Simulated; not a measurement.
# Nb4S10Ni2, PBE: a self-consistent calculation at fixed positions

Program: an electronic-structure code (development build), plane waves with its own PAW datasets. The cell is a known structure type with other elements put in, at an estimated volume. It was generated, and needn't be a real material.

## Input

Lengths are in Å, energies in eV and positions fractional. Keys for the starting density, mixing and convergence are left out.

```yaml
crystal:
  lattice:
    - [3.352143, 0.0, 0.0]
    - [1.676071, -6.158004, 0.0]
    - [0.0, 0.0, -15.002104]
  atoms:
    - { symbol: Nb, position: [0.72116, 0.55768, 0.88978] }
    - { symbol: Nb, position: [0.27884, 0.44232, 0.38978] }
    - { symbol: Nb, position: [0.27884, 0.44232, 0.11022] }
    - { symbol: Nb, position: [0.72116, 0.55768, 0.61022] }
    - { symbol: S, position: [0.82679, 0.34642, 0.75] }
    - { symbol: S, position: [0.17321, 0.65358, 0.25] }
    - { symbol: S, position: [0.35417, 0.29166, 0.95066] }
    - { symbol: S, position: [0.64583, 0.70834, 0.45066] }
    - { symbol: S, position: [0.64583, 0.70834, 0.04934] }
    - { symbol: S, position: [0.35417, 0.29166, 0.54934] }
    - { symbol: S, position: [0.08046, 0.83908, 0.86227] }
    - { symbol: S, position: [0.91954, 0.16092, 0.36227] }
    - { symbol: S, position: [0.91954, 0.16092, 0.13773] }
    - { symbol: S, position: [0.08046, 0.83908, 0.63773] }
    - { symbol: Ni, position: [0.20096, 0.59808, 0.75] }
    - { symbol: Ni, position: [0.79904, 0.40192, 0.25] }
kpoints:
  mp_grid: { grid: [6, 3, 2], shift: [0.0, 0.0, 0.5] }
magnetization:
  spin_polarized: false
scf:
  occupations: { method: fermi_dirac, width: 0.0107 }
  lower_state_search: "off"
hamiltonian:
  pseudopotentials: { kind: paw }
  xc: pbe
basis:
  ecutwfc: 420
```

## Result

- Free energy: -38923.3901 eV per cell, -2432.7119 eV per atom (its zero depends on the PAW datasets)
- Energy extrapolated to zero smearing: -38923.3888 eV per cell
- Valence electrons: 148
- k-points at the start of the run: 10
- Spin: not polarised

Electrons near each atom are the smooth valence density's integral over a sphere (radii in Å: Nb 1.40, S 1.32, Ni 1.38). The spheres may overlap, only waves up to 11 Å⁻¹ are summed, and the values aren't ionic charges.

| Atom | Electrons |
|---|---|
| Nb 1 | 11.43 |
| Nb 2 | 11.43 |
| Nb 3 | 11.43 |
| Nb 4 | 11.43 |
| S 5 | 5.47 |
| S 6 | 5.47 |
| S 7 | 5.39 |
| S 8 | 5.39 |
| S 9 | 5.39 |
| S 10 | 5.39 |
| S 11 | 5.40 |
| S 12 | 5.40 |
| S 13 | 5.40 |
| S 14 | 5.40 |
| Ni 15 | 18.22 |
| Ni 16 | 18.22 |

Long-wave Fourier components of the smooth valence density, as its integral over the cell times exp(-iG·r), in electrons:

| h k l | d, Å | Re | Im |
|---|---|---|---|
| 0 0 2 | 7.501 | -22.4 | 0.00 |
| 0 1 0 | 6.158 | -67.8 | 0.00 |
| 0 1 1 | 5.697 | -27.4 | 0.00 |
| 0 1 -1 | 5.697 | 27.4 | 0.00 |
| 0 1 2 | 4.760 | 19.1 | 0.00 |
| 0 1 -2 | 4.760 | 19.1 | 0.00 |
| 0 1 3 | 3.882 | 5.88 | 0.00 |
| 0 1 -3 | 3.882 | -5.88 | 0.00 |
| 0 0 4 | 3.751 | -2.94 | 0.00 |
| 1 0 0 | 3.235 | 8.97 | 0.00 |
| 1 1 0 | 3.235 | 8.97 | 0.00 |
| 0 1 4 | 3.203 | -7.88 | 0.00 |
| 0 1 -4 | 3.203 | -7.88 | 0.00 |
| 1 0 1 | 3.162 | 10.7 | 0.00 |

This state isn't known to be the ground state.
